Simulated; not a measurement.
# Lu6In2Fe, PBE: a self-consistent calculation at fixed positions

Program: an electronic-structure code (development build), plane waves with its own PAW datasets. The cell is a known structure type with other elements put in, then strained and with its atoms displaced. It was generated, and needn't be a real material.

## Input

Lengths are in Å, energies in eV and positions fractional. Keys for the starting density, mixing and convergence are left out.

```yaml
crystal:
  lattice:
    - [7.65549, 0.063533, 0.073249]
    - [-3.772724, 6.648097, 0.012065]
    - [0.037731, 0.02896, 4.020196]
  atoms:
    - { symbol: Lu, position: [0.608041, 0.016468, 0.49693] }
    - { symbol: Lu, position: [0.39478, 0.398536, 0.55331] }
    - { symbol: Lu, position: [0.993511, 0.59279, 0.499448] }
    - { symbol: In, position: [0.332086, 0.679056, 0.027763] }
    - { symbol: In, position: [0.679169, 0.342502, 0.020212] }
    - { symbol: Lu, position: [0.241068, 0.964364, 0.015374] }
    - { symbol: Lu, position: [0.756064, 0.766107, 0.977943] }
    - { symbol: Lu, position: [0.002006, 0.234196, 0.007208] }
    - { symbol: Fe, position: [0.001858, 0.996242, 0.498773] }
kpoints:
  mp_grid: { grid: [3, 3, 5], shift: [0.0, 0.0, 0.5] }
magnetization:
  spin_polarized: false
scf:
  occupations: { method: fermi_dirac }
  lower_state_search: "off"
hamiltonian:
  pseudopotentials: { kind: paw }
  xc: pbe
basis:
  ecutwfc: 420
```

## Result

- Free energy: -104071.2118 eV per cell, -11563.4680 eV per atom (its zero depends on the PAW datasets)
- Energy extrapolated to zero smearing: -104071.0614 eV per cell
- Valence electrons: 192
- k-points at the start of the run: 23
- Spin: not polarised

Electrons near each atom are the smooth valence density's integral over a sphere (radii in Å: Lu 1.40, In 1.40, Fe 1.40). The spheres may overlap, only waves up to 11 Å⁻¹ are summed, and the values aren't ionic charges.

| Atom | Electrons |
|---|---|
| Lu 1 | 22.92 |
| Lu 2 | 22.85 |
| Lu 3 | 22.93 |
| In 4 | 11.88 |
| In 5 | 11.80 |
| Lu 6 | 23.10 |
| Lu 7 | 23.05 |
| Lu 8 | 23.06 |
| Fe 9 | 15.80 |

Long-wave Fourier components of the smooth valence density, as its integral over the cell times exp(-iG·r), in electrons:

| h k l | d, Å | Re | Im |
|---|---|---|---|
| 1 0 0 | 6.688 | 16.3 | 1.20 |
| 0 1 0 | 6.679 | 15.8 | 2.82 |
| 1 -1 0 | 6.595 | 9.03 | 0.30 |
| 0 0 1 | 4.019 | 6.35 | 3.02 |
| 1 1 0 | 3.876 | -6.11 | 5.37 |
| 2 -1 0 | 3.827 | -10.5 | -2.49 |
| 1 -2 0 | 3.822 | -18.3 | 6.22 |
| 1 0 1 | 3.482 | 9.02 | -5.84 |
| 0 1 1 | 3.466 | 13.2 | 0.68 |
| 1 -1 1 | 3.446 | 7.99 | 12.3 |
| 0 1 -1 | 3.422 | 11.0 | 11.9 |
| 1 -1 -1 | 3.418 | 9.55 | -8.69 |
| 1 0 -1 | 3.410 | 10.4 | 2.82 |
| 2 0 0 | 3.344 | 11.1 | 0.63 |

This state isn't known to be the ground state.
